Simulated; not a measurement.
# Eu3Ga4Ni4, a composed functional +U: a self-consistent calculation at fixed positions

Program: an electronic-structure code (development build), plane waves with its own PAW datasets. The cell is strained, with displaced atoms. It was generated, and needn't be a real material.

## Input

Lengths are in Å, energies in eV and positions fractional. Keys for the starting density, mixing and convergence are left out.

```yaml
crystal:
  lattice:
    - [-3.712559, 3.775392, 3.694248]
    - [3.899332, -3.830291, 3.93592]
    - [3.725103, 3.842835, -3.749147]
  atoms:
    - { symbol: Eu, position: [0.987736, 0.498995, 0.520191] }
    - { symbol: Eu, position: [0.495913, 0.005532, 0.493559] }
    - { symbol: Eu, position: [0.479166, 0.470977, 0.981772] }
    - { symbol: Ga, position: [0.55096, 0.556333, 0.549168] }
    - { symbol: Ga, position: [0.423569, 0.011641, 0.02351] }
    - { symbol: Ga, position: [0.013742, 0.016004, 0.463242] }
    - { symbol: Ga, position: [0.989454, 0.434279, 0.001245] }
    - { symbol: Ni, position: [0.270826, 0.259979, 0.281068] }
    - { symbol: Ni, position: [0.751366, 0.000763, 0.977253] }
    - { symbol: Ni, position: [0.984264, 0.984694, 0.760326] }
    - { symbol: Ni, position: [0.045227, 0.806214, 0.027922] }
kpoints:
  mp_grid: { grid: [4, 3, 4], shift: [0.5, 0.0, 0.5] }
magnetization:
  spin_polarized: false
scf:
  occupations: { method: fermi_dirac }
hamiltonian:
  pseudopotentials: { kind: paw }
  xc: { exchange: r2scan, correlation: pbe }
  hubbard:
    projectors: all-electron-ortho-atomic
    sites: [{ species: Ga, l: d, u_eff: 8.21 }]
basis:
  ecutwfc: 500
```

## Result

- Free energy: -64854.8585 eV per cell, -5895.8962 eV per atom (its zero depends on the PAW datasets)
- Energy extrapolated to zero smearing: -64854.6156 eV per cell
- Valence electrons: 175
- k-points at the start of the run: 24
- Spin: not polarised

Electrons near each atom are the smooth valence density's integral over a sphere (radii in Å: Eu 1.40, Ga 1.40, Ni 1.38). The spheres may overlap, only waves up to 11 Å⁻¹ are summed, and the values aren't ionic charges.

| Atom | Electrons |
|---|---|
| Eu 1 | 14.65 |
| Eu 2 | 14.69 |
| Eu 3 | 14.66 |
| Ga 4 | 12.70 |
| Ga 5 | 12.20 |
| Ga 6 | 12.23 |
| Ga 7 | 11.99 |
| Ni 8 | 18.02 |
| Ni 9 | 17.54 |
| Ni 10 | 17.82 |
| Ni 11 | 17.69 |

Eigenvalues of the Hubbard occupation matrices (for one spin):

- Ga 4 3d: 1.00 1.00 1.00 1.00 1.00
- Ga 5 3d: 1.00 1.00 1.00 1.00 1.00
- Ga 6 3d: 1.00 1.00 1.00 1.00 1.00
- Ga 7 3d: 1.00 1.00 1.00 1.00 1.00

Long-wave Fourier components of the smooth valence density, as its integral over the cell times exp(-iG·r), in electrons:

| h k l | d, Å | Re | Im |
|---|---|---|---|
| 0 1 0 | 5.525 | 25.6 | -5.22 |
| 0 1 -1 | 5.428 | 25.9 | 1.03 |
| 0 0 1 | 5.397 | 17.3 | 1.59 |
| 1 -1 0 | 5.376 | 22.7 | -5.13 |
| 1 0 0 | 5.349 | 18.3 | -5.85 |
| 1 0 -1 | 5.261 | 27.1 | -6.30 |
| 1 1 -1 | 3.811 | 10.2 | 0.48 |
| 1 -1 1 | 3.809 | -11.3 | 1.51 |
| 1 -1 -1 | 3.809 | 1.75 | -3.66 |
| 0 2 -1 | 3.177 | -5.51 | -5.92 |
| 1 -2 0 | 3.166 | -8.81 | 8.65 |
| 0 1 1 | 3.159 | -4.15 | 14.8 |
| 1 1 0 | 3.150 | -2.44 | 17.5 |
| 1 -2 1 | 3.147 | -10.8 | 11.4 |

This state isn't known to be the ground state.
